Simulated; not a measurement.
# Ru2Sb4, HSE06: a self-consistent calculation at fixed positions

Program: an electronic-structure code (development build), plane waves with its own PAW datasets. The cell is strained, with displaced atoms. It was generated, and needn't be a real material.

## Input

Lengths are in Å, energies in eV and positions fractional. Keys for the starting density, mixing and convergence are left out.

```yaml
crystal:
  lattice:
    - [6.041423, -0.033469, 0.12076]
    - [-0.037535, 6.515971, 0.051663]
    - [0.064505, 0.024607, 3.218057]
  atoms:
    - { symbol: Ru, position: [0.004564, 0.000714, 0.026699], spin: 2.0 }
    - { symbol: Ru, position: [0.493031, 0.509421, 0.520816], spin: 2.0 }
    - { symbol: Sb, position: [0.169047, 0.336297, 0.979452] }
    - { symbol: Sb, position: [0.84411, 0.643075, 0.968352] }
    - { symbol: Sb, position: [0.670285, 0.136398, 0.435115] }
    - { symbol: Sb, position: [0.322848, 0.834338, 0.539626] }
kpoints:
  mp_grid: { grid: [2, 2, 3], shift: [0, 0, 0] }
magnetization:
  spin_polarized: true
scf:
  occupations: { method: fermi_dirac, width: 0.0139 }
hamiltonian:
  pseudopotentials: { kind: paw }
  xc: hse06
basis:
  ecutwfc: 420
```

## Result

The hybrid ran on the mesh above. Its free energy and density were then corrected to a 3×3×6 mesh, by adding the change that a PBE run showed between the two meshes.

- Free energy: -37716.8163 eV per cell, -6286.1360 eV per atom (its zero depends on the PAW datasets)
- Valence electrons: 92
- k-points at the start of the run: 8
- Spin: collinear, with every site's spin moment under 0.01 μB

Electrons near each atom are the smooth valence density's integral over a sphere (radii in Å: Ru 1.40, Sb 1.40). The spheres may overlap, only waves up to 11 Å⁻¹ are summed, and the values aren't ionic charges.

| Atom | Electrons |
|---|---|
| Ru 1 | 15.46 |
| Ru 2 | 15.33 |
| Sb 3 | 13.29 |
| Sb 4 | 13.21 |
| Sb 5 | 13.19 |
| Sb 6 | 13.31 |

Long-wave Fourier components of the smooth valence density, as its integral over the cell times exp(-iG·r), in electrons:

| h k l | d, Å | Re | Im |
|---|---|---|---|
| 0 1 0 | 6.515 | 0.30 | 1.22 |
| 1 0 0 | 6.037 | 1.56 | -1.82 |
| 1 -1 0 | 4.455 | 11.8 | 1.63 |
| 1 1 0 | 4.403 | 12.7 | 0.00 |
| 0 2 0 | 3.257 | 8.21 | -3.32 |
| 0 0 1 | 3.216 | 0.74 | 1.27 |
| 2 0 0 | 3.019 | 1.12 | 0.55 |
| 0 1 1 | 2.902 | -5.37 | -8.17 |
| 1 0 1 | 2.887 | 39.4 | -0.39 |
| 1 -2 0 | 2.881 | -27.9 | 3.03 |
| 0 1 -1 | 2.866 | 4.27 | 3.05 |
| 1 2 0 | 2.853 | 26.7 | 4.64 |
| 1 0 -1 | 2.792 | 29.5 | 0.85 |
| 2 -1 0 | 2.751 | 21.6 | -4.46 |

This state isn't known to be the ground state.
